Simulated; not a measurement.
# AlS2Cu, a composed functional: a self-consistent calculation at fixed positions

Program: an electronic-structure code (development build), plane waves with its own PAW datasets. The cell is a known structure type with other elements put in, at an estimated volume. It was generated, and needn't be a real material.

## Input

Lengths are in Å, energies in eV and positions fractional. Keys for the starting density, mixing and convergence are left out.

```yaml
crystal:
  lattice:
    - [0.0, -1.71616005, 2.85328436]
    - [0.80832875, -1.51386266, -2.85328436]
    - [6.04928703, 1.51386266, 2.85328436]
  atoms:
    - { symbol: Al, position: [0.5, 0.5, 0.5] }
    - { symbol: S, position: [0.88, 0.12, 0.36] }
    - { symbol: S, position: [0.12, 0.88, 0.64] }
    - { symbol: Cu, position: [0.0, 0.0, 0.0], spin: 1.0 }
kpoints:
  mp_grid: { grid: [4, 4, 2], shift: [0, 0, 0] }
magnetization:
  spin_polarized: true
scf:
  occupations: { method: fermi_dirac, width: 0.0589 }
hamiltonian:
  pseudopotentials: { kind: paw }
  xc:
    exchange: pbe
    correlation: pbe
    exx: { coeff: 0.219, omega: 0.313 }
basis:
  ecutwfc: 420
```

## Result

The hybrid ran on the mesh above. Its free energy and density were then corrected to a 6×6×3 mesh, by adding the change that a PBE run showed between the two meshes.

- Free energy: -8966.7029 eV per cell, -2241.6757 eV per atom (its zero depends on the PAW datasets)
- Valence electrons: 34
- k-points at the start of the run: 14
- Spin: collinear, with every site's spin moment under 0.01 μB

Electrons near each atom are the smooth valence density's integral over a sphere (radii in Å: Al 1.40, S 1.32, Cu 1.40). The spheres may overlap, only waves up to 11 Å⁻¹ are summed, and the values aren't ionic charges.

| Atom | Electrons |
|---|---|
| Al 1 | 3.97 |
| S 2 | 5.92 |
| S 3 | 5.92 |
| Cu 4 | 18.25 |

Long-wave Fourier components of the smooth valence density, as the integral over the cell of the density times exp(-iG·r), in electrons:

| h k l | d, Å | Re | Im |
|---|---|---|---|
| 0 0 1 | 6.583 | 9.20 | 0.00 |
| 0 0 2 | 3.291 | 14.7 | 0.00 |
| 0 1 0 | 2.853 | 17.4 | 0.00 |
| 1 0 0 | 2.853 | 17.4 | 0.00 |
| 1 -1 1 | 2.853 | 17.4 | 0.00 |
| 0 1 -1 | 2.768 | 14.8 | 0.00 |
| 1 0 1 | 2.768 | 14.8 | 0.00 |
| 1 -1 0 | 2.768 | 14.8 | 0.00 |
| 0 1 1 | 2.490 | 9.82 | 0.00 |
| 1 0 -1 | 2.490 | 9.82 | 0.00 |
| 1 -1 2 | 2.490 | 9.82 | 0.00 |
| 0 1 -2 | 2.329 | 10.2 | 0.00 |
| 1 -1 -1 | 2.329 | 10.2 | 0.00 |
| 1 0 2 | 2.329 | 10.2 | 0.00 |

This state isn't known to be the ground state.
